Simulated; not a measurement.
# O6Ti2Ru2, r2SCAN +U: a self-consistent calculation at fixed positions

Program: an electronic-structure code (development build), plane waves with its own PAW datasets. The cell is a known structure type with other elements put in, then strained and with its atoms displaced. It was generated, and needn't be a real material.

## Input

Lengths are in Å, energies in eV and positions fractional. Keys for the starting density, mixing and convergence are left out.

```yaml
crystal:
  lattice:
    - [2.474661, -4.448986, -0.133373]
    - [0.033176, 2.716011, -4.394378]
    - [3.214943, 4.37278, 0.037825]
  atoms:
    - { symbol: O, position: [0.51482, 0.717142, 0.681586] }
    - { symbol: O, position: [0.256883, 0.107735, 0.651421] }
    - { symbol: O, position: [0.853848, 0.498663, 0.651714] }
    - { symbol: O, position: [0.509849, 0.270686, 0.369593] }
    - { symbol: O, position: [0.706772, 0.834647, 0.361794] }
    - { symbol: O, position: [0.122832, 0.483178, 0.349521] }
    - { symbol: Ti, position: [0.148291, 0.84569, 0.440228], spin: 1.0 }
    - { symbol: Ti, position: [0.79818, 0.090477, 0.554717], spin: 1.0 }
    - { symbol: Ru, position: [0.356243, 0.663837, 0.027255], spin: 2.0 }
    - { symbol: Ru, position: [0.628881, 0.356065, 0.934272], spin: 2.0 }
kpoints:
  mp_grid: { grid: [4, 4, 4], shift: [0.5, 0.5, 0.0] }
magnetization:
  spin_polarized: true
  magnetic_field: -73.0
scf:
  occupations: { method: fermi_dirac }
hamiltonian:
  pseudopotentials: { kind: paw }
  xc: r2scan
  hubbard:
    projectors: all-electron-ortho-atomic
    sites:
      - { species: Ru, l: d, u_eff: 1.75 }
      - { species: Ti, l: d, u_eff: 4.32 }
basis:
  ecutwfc: 500
```

## Result

- Free energy: -20188.0162 eV per cell, -2018.8016 eV per atom (its zero depends on the PAW datasets)
- Energy extrapolated to zero smearing: -20188.0052 eV per cell
- Valence electrons: 92
- k-points at the start of the run: 32
- Spin: collinear
- Total spin moment of the cell: about -2.0 μB

Electrons near each atom are the smooth valence density's integral over a sphere (radii in Å: O 0.95, Ti 1.40, Ru 1.40). The spheres may overlap, only waves up to 11 Å⁻¹ are summed, and the values aren't ionic charges. The spin moments are the program's own, from other spheres that don't overlap.

| Atom | Electrons | Spin moment, μB |
|---|---|---|
| O 1 | 5.86 | -0.04 |
| O 2 | 5.74 | 0.03 |
| O 3 | 5.70 | -0.15 |
| O 4 | 5.76 | -0.03 |
| O 5 | 5.78 | -0.04 |
| O 6 | 5.66 | 0.00 |
| Ti 7 | 11.57 | -0.62 |
| Ti 8 | 12.07 | 0.01 |
| Ru 9 | 14.86 | -0.25 |
| Ru 10 | 15.05 | -0.37 |

Long-wave Fourier components of the smooth valence density, as its integral over the cell times exp(-iG·r), in electrons:

| h k l | d, Å | Re | Im |
|---|---|---|---|
| 0 0 1 | 4.717 | -12.1 | 3.82 |
| 0 1 0 | 4.449 | -6.89 | 4.10 |
| 1 0 0 | 4.397 | -13.2 | 1.60 |
| 1 -1 -1 | 4.097 | -7.45 | 0.23 |
| 0 1 1 | 3.850 | -14.0 | -0.54 |
| 1 0 -1 | 3.804 | -10.2 | 0.06 |
| 1 -1 0 | 3.774 | -8.70 | -1.24 |
| 0 1 -1 | 2.846 | -21.8 | 0.32 |
| 1 0 1 | 2.838 | -21.5 | -5.61 |
| 1 1 0 | 2.729 | 17.6 | 1.34 |
| 1 -1 -2 | 2.684 | -19.2 | 1.08 |
| 1 -2 -1 | 2.573 | 19.5 | -1.27 |
| 2 -1 -1 | 2.539 | 16.2 | 1.66 |
| 1 -1 1 | 2.420 | 2.41 | 1.96 |

This state isn't known to be the ground state.
